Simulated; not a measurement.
# Nd2Fe2Si4, PBE +U: a self-consistent calculation at fixed positions

Program: an electronic-structure code (development build), plane waves with its own PAW datasets. The cell is strained, with displaced atoms. It was generated, and needn't be a real material.

## Input

Lengths are in Å, energies in eV and positions fractional. Keys for the starting density, mixing and convergence are left out.

```yaml
crystal:
  lattice:
    - [3.997619, 0.050823, -0.052417]
    - [1.893106, -8.365722, -0.10335]
    - [0.051415, -0.036381, -4.071176]
  atoms:
    - { symbol: Nd, position: [0.090222, 0.79256, 0.7265], spin: 3.0 }
    - { symbol: Nd, position: [0.86762, 0.2136, 0.254238], spin: -3.0 }
    - { symbol: Fe, position: [0.742386, 0.485673, 0.740536], spin: 4.0 }
    - { symbol: Fe, position: [0.241506, 0.504229, 0.287578], spin: -4.0 }
    - { symbol: Si, position: [0.465724, 0.072653, 0.753487] }
    - { symbol: Si, position: [0.544585, 0.918667, 0.283585] }
    - { symbol: Si, position: [0.313896, 0.353118, 0.750746] }
    - { symbol: Si, position: [0.679307, 0.642563, 0.250894] }
kpoints:
  mp_grid: { grid: [5, 2, 5], shift: [0.0, 0.5, 0.0] }
magnetization:
  spin_polarized: true
scf:
  occupations: { method: gaussian, width: 0.0101 }
hamiltonian:
  pseudopotentials: { kind: paw }
  xc: pbe
  hubbard:
    projectors: all-electron-ortho-atomic
    sites:
      - { species: Fe, l: d, u_eff: 4.95 }
      - { species: Nd, l: f, u_eff: 7.18 }
basis:
  ecutwfc: 420
```

## Result

- Free energy: -26162.7158 eV per cell, -3270.3395 eV per atom (its zero depends on the PAW datasets)
- Energy extrapolated to zero smearing: -26162.7158 eV per cell
- Valence electrons: 76
- k-points at the start of the run: 25
- Spin: collinear
- Total spin moment of the cell: about 0.0 μB

Electrons near each atom are the smooth valence density's integral over a sphere (radii in Å: Nd 1.40, Fe 1.40, Si 1.40). The spheres may overlap, only waves up to 11 Å⁻¹ are summed, and the values aren't ionic charges. The spin moments are the program's own, from other spheres that don't overlap.

| Atom | Electrons | Spin moment, μB |
|---|---|---|
| Nd 1 | 11.61 | 2.99 |
| Nd 2 | 11.60 | -3.00 |
| Fe 3 | 15.95 | 2.49 |
| Fe 4 | 15.95 | -2.49 |
| Si 5 | 3.59 | 0.00 |
| Si 6 | 3.64 | 0.00 |
| Si 7 | 3.94 | 0.01 |
| Si 8 | 3.85 | -0.01 |

Long-wave Fourier components of the smooth valence density, as the integral over the cell of the density times exp(-iG·r), in electrons:

| h k l | d, Å | Re | Im |
|---|---|---|---|
| 0 1 0 | 8.388 | -22.4 | -0.99 |
| 0 2 0 | 4.194 | 11.7 | 2.48 |
| 0 0 1 | 4.070 | -5.85 | 0.28 |
| 1 0 0 | 3.910 | 7.92 | 1.87 |
| 1 1 0 | 3.865 | 9.83 | 1.65 |
| 0 1 1 | 3.688 | -6.82 | -1.03 |
| 0 1 -1 | 3.635 | 12.8 | -1.27 |
| 1 -1 0 | 3.291 | -7.05 | -0.86 |
| 1 2 0 | 3.212 | -7.12 | -0.73 |
| 0 2 1 | 2.948 | -11.5 | -0.17 |
| 0 2 -1 | 2.894 | 6.31 | -1.08 |
| 1 0 1 | 2.850 | -12.8 | 2.08 |
| 1 1 1 | 2.845 | 12.1 | -1.51 |
| 0 3 0 | 2.796 | -27.5 | -1.55 |

This state isn't known to be the ground state. An open f shell has many self-consistent states, and a run often ends in a higher one.
